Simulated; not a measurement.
# Tl2C2, a composed functional: a self-consistent calculation at fixed positions

Program: an electronic-structure code (development build), plane waves with its own PAW datasets. The cell is disordered. It was generated, and needn't be a real material.

## Input

Lengths are in Å, energies in eV and positions fractional. Keys for the starting density, mixing and convergence are left out.

```yaml
crystal:
  lattice:
    - [4.375646, 0.27174, 0.138983]
    - [0.114144, 6.110367, -0.94239]
    - [0.919456, 0.221171, 5.463403]
  atoms:
    - { symbol: Tl, position: [0.965432, 0.542615, 0.50695] }
    - { symbol: Tl, position: [0.64175, 0.233805, 0.023874] }
    - { symbol: C, position: [0.083444, 0.018437, 0.362793] }
    - { symbol: C, position: [0.238335, 0.862118, 0.872486] }
kpoints:
  mp_grid: { grid: [4, 3, 4], shift: [0.5, 0.0, 0.0] }
magnetization:
  spin_polarized: false
scf:
  occupations: { method: fermi_dirac }
  lower_state_search: "off"
hamiltonian:
  pseudopotentials: { kind: paw }
  xc: { exchange: r2scan, correlation: pbesol }
basis:
  ecutwfc: 500
```

## Result

- Free energy: -23436.8776 eV per cell, -5859.2194 eV per atom (its zero depends on the PAW datasets)
- Energy extrapolated to zero smearing: -23436.7938 eV per cell
- Valence electrons: 34
- k-points at the start of the run: 24
- Spin: not polarised

Electrons near each atom are the smooth valence density's integral over a sphere (radii in Å: Tl 1.40, C 1.06). The spheres may overlap, only waves up to 11 Å⁻¹ are summed, and the values aren't ionic charges.

| Atom | Electrons |
|---|---|
| Tl 1 | 11.08 |
| Tl 2 | 11.09 |
| C 3 | 2.93 |
| C 4 | 2.93 |

Long-wave Fourier components of the smooth valence density, as its integral over the cell times exp(-iG·r), in electrons:

| h k l | d, Å | Re | Im |
|---|---|---|---|
| 0 1 0 | 6.118 | -3.48 | -5.60 |
| 0 0 1 | 5.391 | 0.08 | -1.24 |
| 0 1 -1 | 4.322 | 12.6 | -8.26 |
| 1 0 0 | 4.277 | 6.03 | 4.65 |
| 0 1 1 | 3.814 | 5.33 | -10.2 |
| 1 0 1 | 3.755 | -13.1 | 3.16 |
| 1 1 0 | 3.680 | 1.89 | 3.02 |
| 1 -1 0 | 3.353 | -12.7 | -10.5 |
| 1 -1 1 | 3.201 | -2.03 | -3.33 |
| 1 1 1 | 3.199 | 13.3 | 3.57 |
| 0 2 0 | 3.059 | 0.83 | -3.27 |
| 1 0 -1 | 3.054 | -13.9 | 3.50 |
| 1 1 -1 | 2.902 | 10.9 | 5.32 |
| 0 2 -1 | 2.816 | -11.5 | 4.15 |

This state isn't known to be the ground state.
